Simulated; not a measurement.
# TbO2, PBE +U with spin-orbit coupling: a self-consistent calculation at fixed positions

Program: an electronic-structure code (development build), plane waves with its own PAW datasets. The cell is a known structure type with other elements put in, at an estimated volume. It was generated, and needn't be a real material.

## Input

Lengths are in Å, energies in eV and positions fractional. Keys for the starting density, mixing and convergence are left out.

```yaml
crystal:
  lattice:
    - [0.0, 2.59133337, 2.59133337]
    - [2.59133337, 0.0, 2.59133337]
    - [2.59133337, 2.59133337, 0.0]
  atoms:
    - { symbol: Tb, position: [0.0, 0.0, 0.0] }
    - { symbol: O, position: [0.25, 0.25, 0.25] }
    - { symbol: O, position: [0.75, 0.75, 0.75] }
kpoints:
  mp_grid: { grid: [6, 6, 6], shift: [0.0, 0.0, 0.0] }
magnetization:
  noncollinear: true
  spin_orbit: true
scf:
  occupations: { method: fermi_dirac, width: 0.0496 }
hamiltonian:
  pseudopotentials: { kind: paw_fr }
  xc: pbe
  hubbard:
    projectors: all-electron-ortho-atomic
    sites: [{ species: Tb, l: f, u_eff: 2.41 }]
basis:
  ecutwfc: 420
```

## Result

- Free energy: -11087.2420 eV per cell, -3695.7473 eV per atom (its zero depends on the PAW datasets)
- Energy extrapolated to zero smearing: -11087.2224 eV per cell
- Valence electrons: 31
- k-points at the start of the run: 112 (the crystal's symmetry wasn't imposed)
- Spin: spinor wavefunctions, with every site's spin moment under 0.01 μB

Electrons near each atom are the smooth valence density's integral over a sphere (radii in Å: Tb 1.40, O 0.95). The spheres may overlap, only waves up to 11 Å⁻¹ are summed, and the values aren't ionic charges.

| Atom | Electrons |
|---|---|
| Tb 1 | 17.14 |
| O 2 | 5.70 |
| O 3 | 5.70 |

Eigenvalues of the Hubbard occupation matrices (spin and orbital together):

- Tb 1 4f: 0.06 0.06 0.06 0.06 0.15 0.15 0.81 0.81 0.99 0.99 0.99 0.99 0.99 0.99

Long-wave Fourier components of the smooth valence density, as its integral over the cell times exp(-iG·r), in electrons:

| h k l | d, Å | Re | Im |
|---|---|---|---|
| 0 0 1 | 2.992 | 11.5 | 0.00 |
| 0 1 0 | 2.992 | 11.5 | 0.00 |
| 1 0 0 | 2.992 | 11.5 | 0.00 |
| 1 1 1 | 2.992 | 11.5 | 0.00 |
| 0 1 1 | 2.591 | 2.06 | 0.00 |
| 1 0 1 | 2.591 | 2.06 | 0.00 |
| 1 1 0 | 2.591 | 2.06 | 0.00 |
| 0 1 -1 | 1.832 | 11.9 | 0.00 |
| 1 0 -1 | 1.832 | 11.9 | 0.00 |
| 1 1 2 | 1.832 | 12.0 | 0.00 |
| 1 2 1 | 1.832 | 12.0 | 0.00 |
| 1 -1 0 | 1.832 | 11.9 | 0.00 |
| 2 1 1 | 1.832 | 12.0 | 0.00 |
| 0 1 2 | 1.563 | 4.96 | 0.00 |

A later search on this cell and these settings reached a state 1856 meV per atom lower, so the state above isn't the ground state. An open f shell has many self-consistent states, and a run often ends in a higher one.
